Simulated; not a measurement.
# CuP2, a composed functional: a self-consistent calculation at fixed positions

Program: an electronic-structure code (development build), plane waves with its own PAW datasets. The cell is a known structure type with other elements put in, then strained and with its atoms displaced. It was generated, and needn't be a real material.

## Input

Lengths are in Å, energies in eV and positions fractional. Keys for the starting density, mixing and convergence are left out.

```yaml
crystal:
  lattice:
    - [3.257031, 0.001099, 0.011784]
    - [-1.627564, 2.797246, 0.00307]
    - [0.019095, 0.016769, 5.205607]
  atoms:
    - { symbol: Cu, position: [0.971422, 0.016775, 0.964093] }
    - { symbol: P, position: [0.283856, 0.588776, 0.25085] }
    - { symbol: P, position: [0.642304, 0.334109, 0.779724] }
kpoints:
  mp_grid: { grid: [6, 6, 4], shift: [0.0, 0.0, 0.0] }
magnetization:
  spin_polarized: false
scf:
  occupations: { method: fermi_dirac, width: 0.023 }
  lower_state_search: "off"
hamiltonian:
  pseudopotentials: { kind: paw }
  xc: { exchange: { b88: 0.43, rpw86: 0.57 }, correlation: pbe }
basis:
  ecutwfc: 420
```

## Result

- Free energy: -8171.6157 eV per cell, -2723.8719 eV per atom (its zero depends on the PAW datasets)
- Energy extrapolated to zero smearing: -8171.6139 eV per cell
- Valence electrons: 29
- k-points at the start of the run: 76
- Spin: not polarised

Electrons near each atom are the smooth valence density's integral over a sphere (radii in Å: Cu 1.40, P 1.39). The spheres may overlap, only waves up to 11 Å⁻¹ are summed, and the values aren't ionic charges.

| Atom | Electrons |
|---|---|
| Cu 1 | 19.75 |
| P 2 | 4.30 |
| P 3 | 4.94 |

Long-wave Fourier components of the smooth valence density, as its integral over the cell times exp(-iG·r), in electrons:

| h k l | d, Å | Re | Im |
|---|---|---|---|
| 0 0 1 | 5.205 | 17.4 | 3.80 |
| 1 0 0 | 2.816 | 12.6 | 2.26 |
| 1 -1 0 | 2.814 | 12.5 | 3.94 |
| 0 1 0 | 2.798 | 12.0 | -2.01 |
| 0 0 2 | 2.603 | 9.86 | 6.38 |
| 1 0 1 | 2.486 | 10.2 | 4.91 |
| 1 -1 1 | 2.479 | 13.2 | 6.26 |
| 1 -1 -1 | 2.472 | 11.1 | 0.63 |
| 0 1 1 | 2.471 | 14.3 | 1.71 |
| 1 0 -1 | 2.467 | 14.7 | -0.06 |
| 0 1 -1 | 2.458 | 10.9 | -4.78 |
| 1 0 2 | 1.920 | 8.86 | 6.41 |
| 1 -1 2 | 1.914 | 8.29 | 7.27 |
| 0 1 2 | 1.912 | 10.5 | 3.72 |

This state isn't known to be the ground state.
